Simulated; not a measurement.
# NRh, r2SCAN: a self-consistent calculation at fixed positions

Program: an electronic-structure code (development build), plane waves with its own PAW datasets. The system is an isolated atom, molecule or cluster in a periodic box.

## Input

Lengths are in Å, energies in eV and positions fractional. Keys for the starting density, mixing and convergence are left out.

```yaml
crystal:
  lattice:
    - [11.446936, 0.0, 0.0]
    - [0.0, 11.446936, 0.0]
    - [0.0, 0.0, 11.446936]
  atoms:
    - { symbol: "N", position: [0.5, 0.5, 0.375965051], spin: 3.0 }
    - { symbol: Rh, position: [0.5, 0.5, 0.624034949], spin: 3.0 }
kpoints:
  mp_grid: { grid: [1, 1, 1], shift: [0.0, 0.0, 0.0] }
magnetization:
  spin_polarized: true
scf:
  occupations: { method: fermi_dirac }
hamiltonian:
  pseudopotentials: { kind: paw }
  xc: r2scan
basis:
  ecutwfc: 500
```

## Result

- Free energy: -6790.4506 eV per cell, -3395.2253 eV per atom (its zero depends on the PAW datasets)
- Energy extrapolated to zero smearing: -6790.4497 eV per cell
- Valence electrons: 22
- k-points at the start of the run: 1
- Spin: collinear
- Total spin moment of the cell: about 0.0 μB

Electrons near each atom are the smooth valence density's integral over a sphere (radii in Å: N 1.02, Rh 1.40). The spheres may overlap, only waves up to 11 Å⁻¹ are summed, and the values aren't ionic charges. The spin moments are the program's own, from other spheres that don't overlap.

| Atom | Electrons | Spin moment, μB |
|---|---|---|
| N 1 | 4.10 | 2.44 |
| Rh 2 | 15.57 | -1.93 |

Long-wave Fourier components of the smooth valence density, as its integral over the cell times exp(-iG·r), in electrons:

| h k l | d, Å | Re | Im |
|---|---|---|---|
| 0 0 1 | 11.447 | -15.1 | 7.92 |
| 0 1 0 | 11.447 | -21.2 | 0.00 |
| 1 0 0 | 11.447 | -21.2 | 0.00 |
| 0 1 1 | 8.094 | 14.6 | -7.65 |
| 0 1 -1 | 8.094 | 14.6 | 7.65 |
| 1 0 1 | 8.094 | 14.6 | -7.65 |
| 1 0 -1 | 8.094 | 14.6 | 7.65 |
| 1 1 0 | 8.094 | 20.5 | 0.00 |
| 1 -1 0 | 8.094 | 20.5 | 0.00 |
| 1 1 1 | 6.609 | -14.1 | 7.38 |
| 1 1 -1 | 6.609 | -14.1 | -7.38 |
| 1 -1 1 | 6.609 | -14.1 | 7.38 |
| 1 -1 -1 | 6.609 | -14.1 | -7.38 |
| 0 0 2 | 5.723 | 0.28 | -10.2 |

This state isn't known to be the ground state.
